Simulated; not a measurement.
# Ba4Te4Zn2, a composed functional: a self-consistent calculation at fixed positions

Program: an electronic-structure code (development build), plane waves with its own PAW datasets. The cell is a known structure type with other elements put in, at an estimated volume. It was generated, and needn't be a real material.

## Input

Lengths are in Å, energies in eV and positions fractional. Keys for the starting density, mixing and convergence are left out.

```yaml
crystal:
  lattice:
    - [0.0, 0.0, 7.10638]
    - [7.21543, -3.671737, 3.55319]
    - [7.21543, 3.671737, -3.55319]
  atoms:
    - { symbol: Ba, position: [0.29777, 0.06494, 0.66048] }
    - { symbol: Ba, position: [0.70223, 0.93506, 0.33952] }
    - { symbol: Ba, position: [0.20223, 0.66048, 0.06494] }
    - { symbol: Ba, position: [0.79777, 0.33952, 0.93506] }
    - { symbol: Te, position: [0.29336, 0.81765, 0.40437] }
    - { symbol: Te, position: [0.70664, 0.18235, 0.59563] }
    - { symbol: Te, position: [0.20664, 0.40437, 0.81765] }
    - { symbol: Te, position: [0.79336, 0.59563, 0.18235] }
    - { symbol: Zn, position: [0.25, 0.5, 0.5] }
    - { symbol: Zn, position: [0.75, 0.5, 0.5] }
kpoints:
  mp_grid: { grid: [2, 2, 2], shift: [0, 0, 0] }
magnetization:
  spin_polarized: false
scf:
  occupations: { method: fermi_dirac }
hamiltonian:
  pseudopotentials: { kind: paw }
  xc:
    exchange: pbe
    correlation: pbe
    exx: { coeff: 0.389, omega: 0.236 }
basis:
  ecutwfc: 420
```

## Result

The hybrid ran on the mesh above. Its free energy and density were then corrected to a 4×3×3 mesh, by adding the change that a PBE run showed between the two meshes.

- Free energy: -58425.0040 eV per cell, -5842.5004 eV per atom (its zero depends on the PAW datasets)
- Valence electrons: 128
- k-points at the start of the run: 5
- Spin: not polarised

Electrons near each atom are the smooth valence density's integral over a sphere (radii in Å: Ba 1.40, Te 1.40, Zn 1.40). The spheres may overlap, only waves up to 11 Å⁻¹ are summed, and the values aren't ionic charges.

| Atom | Electrons |
|---|---|
| Ba 1 | 7.32 |
| Ba 2 | 7.32 |
| Ba 3 | 7.32 |
| Ba 4 | 7.32 |
| Te 5 | 14.14 |
| Te 6 | 14.14 |
| Te 7 | 14.14 |
| Te 8 | 14.14 |
| Zn 9 | 11.20 |
| Zn 10 | 11.20 |

Long-wave Fourier components of the smooth valence density, as its integral over the cell times exp(-iG·r), in electrons:

| h k l | d, Å | Re | Im |
|---|---|---|---|
| 0 1 1 | 7.215 | 27.5 | 0.00 |
| 0 0 1 | 6.545 | -27.8 | 0.00 |
| 0 1 0 | 6.545 | -27.8 | 0.00 |
| 1 1 1 | 4.168 | -25.0 | 0.00 |
| 1 0 -2 | 4.168 | -25.0 | 0.00 |
| 1 2 0 | 4.168 | 25.0 | 0.00 |
| 1 -1 -1 | 4.168 | 25.0 | 0.00 |
| 0 1 2 | 4.024 | -18.3 | 0.00 |
| 0 2 1 | 4.024 | -18.3 | 0.00 |
| 0 1 -1 | 3.672 | -34.5 | 0.00 |
| 0 2 2 | 3.608 | -39.7 | 0.00 |
| 2 1 -1 | 3.553 | 42.3 | 0.00 |
| 0 0 2 | 3.272 | 13.6 | 0.00 |
| 0 2 0 | 3.272 | 13.6 | 0.00 |

This state isn't known to be the ground state.
